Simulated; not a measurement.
# Zn4Cr2Sn2H4Pr4Pt2, PBE: a self-consistent calculation at fixed positions

Program: an electronic-structure code (development build), plane waves with its own PAW datasets. The cell is a stack of two films. It was generated, and needn't be a real material.

## Input

Lengths are in Å, energies in eV and positions fractional. Keys for the starting density, mixing and convergence are left out.

```yaml
crystal:
  lattice:
    - [4.248849, 3.0e-05, 0.001666]
    - [2.124397, -3.678253, 0.001175]
    - [0.007841, -0.001859, 19.982917]
  atoms:
    - { symbol: Zn, position: [0.325265, 0.134929, 0.124357] }
    - { symbol: Zn, position: [0.63018, 0.471074, 0.347458] }
    - { symbol: Zn, position: [0.665208, 0.50623, 0.022022] }
    - { symbol: Zn, position: [0.987397, 0.791386, 0.244082] }
    - { symbol: Cr, position: [0.890632, 0.869203, 0.077531] }
    - { symbol: Cr, position: [0.291908, 0.148134, 0.297082] }
    - { symbol: Sn, position: [0.669151, 0.502112, 0.190341] }
    - { symbol: Sn, position: [0.947426, 0.828688, 0.395035] }
    - { symbol: H, position: [0.114876, 0.222778, 0.521407] }
    - { symbol: H, position: [0.13449, 0.19198, 0.790939] }
    - { symbol: H, position: [0.471778, 0.541216, 0.460738] }
    - { symbol: H, position: [0.442805, 0.530747, 0.740294] }
    - { symbol: Pr, position: [0.154406, 0.176431, 0.69898] }
    - { symbol: Pr, position: [0.15025, 0.217786, 0.964519] }
    - { symbol: Pr, position: [0.448593, 0.505836, 0.565803] }
    - { symbol: Pr, position: [0.487405, 0.514953, 0.840984] }
    - { symbol: Pt, position: [0.7872, 0.883775, 0.624601] }
    - { symbol: Pt, position: [0.808629, 0.828468, 0.913432] }
kpoints:
  mp_grid: { grid: [5, 5, 1], shift: [0.0, 0.0, 0.5] }
magnetization:
  spin_polarized: false
scf:
  occupations: { method: fermi_dirac }
  lower_state_search: "off"
hamiltonian:
  pseudopotentials: { kind: paw }
  xc: pbe
basis:
  ecutwfc: 420
```

## Result

- Free energy: -84920.7944 eV per cell, -4717.8219 eV per atom (its zero depends on the PAW datasets)
- Energy extrapolated to zero smearing: -84919.8749 eV per cell
- Valence electrons: 196
- k-points at the start of the run: 13
- Spin: not polarised

Electrons near each atom are the smooth valence density's integral over a sphere (radii in Å: Zn 1.40, Cr 1.40, Sn 1.40, H 0.66, Pr 1.40, Pt 1.40). The spheres may overlap, only waves up to 11 Å⁻¹ are summed, and the values aren't ionic charges.

| Atom | Electrons |
|---|---|
| Zn 1 | 11.45 |
| Zn 2 | 11.49 |
| Zn 3 | 12.05 |
| Zn 4 | 11.46 |
| Cr 5 | 13.24 |
| Cr 6 | 13.19 |
| Sn 7 | 12.35 |
| Sn 8 | 12.24 |
| H 9 | 0.58 |
| H 10 | 0.72 |
| H 11 | 0.62 |
| H 12 | 0.68 |
| Pr 13 | 10.61 |
| Pr 14 | 11.13 |
| Pr 15 | 10.62 |
| Pr 16 | 10.59 |
| Pt 17 | 17.28 |
| Pt 18 | 17.37 |

Long-wave Fourier components of the smooth valence density, as its integral over the cell times exp(-iG·r), in electrons:

| h k l | d, Å | Re | Im |
|---|---|---|---|
| 0 0 1 | 19.983 | 20.7 | -18.4 |
| 0 0 2 | 9.992 | -1.75 | -5.81 |
| 0 0 3 | 6.661 | 28.4 | 23.0 |
| 0 0 4 | 4.996 | -27.2 | -4.57 |
| 0 0 5 | 3.997 | 0.23 | 0.00 |
| 1 0 0 | 3.679 | 5.24 | 23.3 |
| 1 1 0 | 3.679 | -6.55 | 10.6 |
| 0 1 0 | 3.678 | 3.35 | 14.4 |
| 1 1 1 | 3.619 | -16.5 | -12.4 |
| 1 0 1 | 3.619 | 1.67 | 5.39 |
| 1 0 -1 | 3.618 | 4.04 | 9.83 |
| 1 1 -1 | 3.618 | -6.78 | -8.27 |
| 0 1 1 | 3.618 | -0.47 | 1.49 |
| 0 1 -1 | 3.617 | 0.90 | -3.95 |

This state isn't known to be the ground state.
